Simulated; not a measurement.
# Ge2Zn2P4, PBE: a self-consistent calculation at fixed positions

Program: an electronic-structure code (development build), plane waves with its own PAW datasets. The cell is disordered. It was generated, and needn't be a real material.

## Input

Lengths are in Å, energies in eV and positions fractional. Keys for the starting density, mixing and convergence are left out.

```yaml
crystal:
  lattice:
    - [6.048772, 0.83744, -0.27389]
    - [-0.200963, 5.409424, -0.06835]
    - [0.319094, 0.583775, 5.158735]
  atoms:
    - { symbol: Ge, position: [0.459993, 0.703017, 0.279295] }
    - { symbol: Ge, position: [0.282613, 0.185298, 0.05488] }
    - { symbol: Zn, position: [0.487944, 0.205786, 0.547457] }
    - { symbol: Zn, position: [0.922395, 0.541852, 0.182133] }
    - { symbol: P, position: [0.186509, 0.823681, 0.700789] }
    - { symbol: P, position: [0.61962, 0.643026, 0.779384] }
    - { symbol: P, position: [0.83146, 0.047798, 0.215319] }
    - { symbol: P, position: [0.920538, 0.25518, 0.698358] }
kpoints:
  mp_grid: { grid: [3, 4, 4], shift: [0.5, 0.5, 0.5] }
magnetization:
  spin_polarized: false
scf:
  occupations: { method: fermi_dirac }
  lower_state_search: "off"
hamiltonian:
  pseudopotentials: { kind: paw }
  xc: pbe
basis:
  ecutwfc: 420
```

## Result

- Free energy: -18245.9712 eV per cell, -2280.7464 eV per atom (its zero depends on the PAW datasets)
- Energy extrapolated to zero smearing: -18245.8954 eV per cell
- Valence electrons: 72
- k-points at the start of the run: 24
- Spin: not polarised

Electrons near each atom are the smooth valence density's integral over a sphere (radii in Å: Ge 1.40, Zn 1.40, P 1.39). The spheres may overlap, only waves up to 11 Å⁻¹ are summed, and the values aren't ionic charges.

| Atom | Electrons |
|---|---|
| Ge 1 | 12.55 |
| Ge 2 | 12.49 |
| Zn 3 | 10.94 |
| Zn 4 | 10.93 |
| P 5 | 4.00 |
| P 6 | 4.10 |
| P 7 | 4.04 |
| P 8 | 4.04 |

Long-wave Fourier components of the smooth valence density, as its integral over the cell times exp(-iG·r), in electrons:

| h k l | d, Å | Re | Im |
|---|---|---|---|
| 1 0 0 | 6.080 | -11.9 | -6.79 |
| 0 1 0 | 5.362 | -3.29 | -5.49 |
| 0 0 1 | 5.176 | 2.68 | -15.6 |
| 1 1 0 | 4.233 | -11.9 | -8.56 |
| 1 0 1 | 3.985 | 10.9 | -5.13 |
| 0 1 1 | 3.913 | 7.48 | 6.40 |
| 1 0 -1 | 3.899 | 11.6 | -6.55 |
| 1 -1 0 | 3.839 | 0.68 | -7.86 |
| 0 1 -1 | 3.559 | -10.7 | -8.85 |
| 1 1 1 | 3.432 | -19.7 | -2.13 |
| 1 -1 -1 | 3.166 | 1.44 | -2.58 |
| 1 1 -1 | 3.141 | -2.86 | -14.3 |
| 2 0 0 | 3.040 | 11.6 | 16.7 |
| 1 -1 1 | 3.007 | 13.3 | 0.38 |

This state isn't known to be the ground state.
